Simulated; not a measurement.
# Na3B2Dy, r2SCAN: a self-consistent calculation at fixed positions

Program: an electronic-structure code (development build), plane waves with its own PAW datasets. The cell is a known structure type with other elements put in, at an estimated volume. It was generated, and needn't be a real material.

## Input

Lengths are in Å, energies in eV and positions fractional. Keys for the starting density, mixing and convergence are left out.

```yaml
crystal:
  lattice:
    - [5.653563, 0.0, 0.0]
    - [-2.826782, 4.896131, 0.0]
    - [0.0, 0.0, 3.354187]
  atoms:
    - { symbol: Na, position: [0.5, 0.0, 0.5] }
    - { symbol: Na, position: [0.5, 0.5, 0.5] }
    - { symbol: Na, position: [0.0, 0.5, 0.5] }
    - { symbol: B, position: [0.3333, 0.6667, 0.0] }
    - { symbol: B, position: [0.6666, 0.3333, 0.0] }
    - { symbol: Dy, position: [0.0, 0.0, 0.0] }
kpoints:
  mp_grid: { grid: [4, 4, 5], shift: [0.0, 0.0, 0.5] }
magnetization:
  spin_polarized: false
scf:
  occupations: { method: fermi_dirac, width: 0.015 }
  lower_state_search: standard
hamiltonian:
  pseudopotentials: { kind: paw }
  xc: r2scan
basis:
  ecutwfc: 500
```

## Result

- Free energy: -15383.3724 eV per cell, -2563.8954 eV per atom (its zero depends on the PAW datasets)
- Energy extrapolated to zero smearing: -15383.3606 eV per cell
- Valence electrons: 53
- k-points at the start of the run: 21
- Spin: not polarised

Electrons near each atom are the smooth valence density's integral over a sphere (radii in Å: Na 1.40, B 1.15, Dy 1.40). The spheres may overlap, only waves up to 11 Å⁻¹ are summed, and the values aren't ionic charges.

| Atom | Electrons |
|---|---|
| Na 1 | 8.84 |
| Na 2 | 8.84 |
| Na 3 | 8.84 |
| B 4 | 2.42 |
| B 5 | 2.42 |
| Dy 6 | 17.88 |

Long-wave Fourier components of the smooth valence density, as its integral over the cell times exp(-iG·r), in electrons:

| h k l | d, Å | Re | Im |
|---|---|---|---|
| 0 1 0 | 4.896 | 6.10 | 0.00 |
| 1 0 0 | 4.896 | 6.10 | 0.00 |
| 1 -1 0 | 4.896 | 6.10 | 0.00 |
| 0 0 1 | 3.354 | -3.92 | 0.00 |
| 1 1 0 | 2.827 | 8.11 | 0.00 |
| 1 -2 0 | 2.827 | 8.11 | 0.00 |
| 2 -1 0 | 2.827 | 8.09 | 0.00 |
| 0 1 1 | 2.767 | 17.1 | 0.00 |
| 0 1 -1 | 2.767 | 17.1 | 0.00 |
| 1 0 1 | 2.767 | 17.1 | 0.00 |
| 1 0 -1 | 2.767 | 17.1 | 0.00 |
| 1 -1 1 | 2.767 | 17.1 | 0.00 |
| 1 -1 -1 | 2.767 | 17.1 | 0.00 |
| 0 2 0 | 2.448 | 28.2 | 0.00 |

This state isn't known to be the ground state.
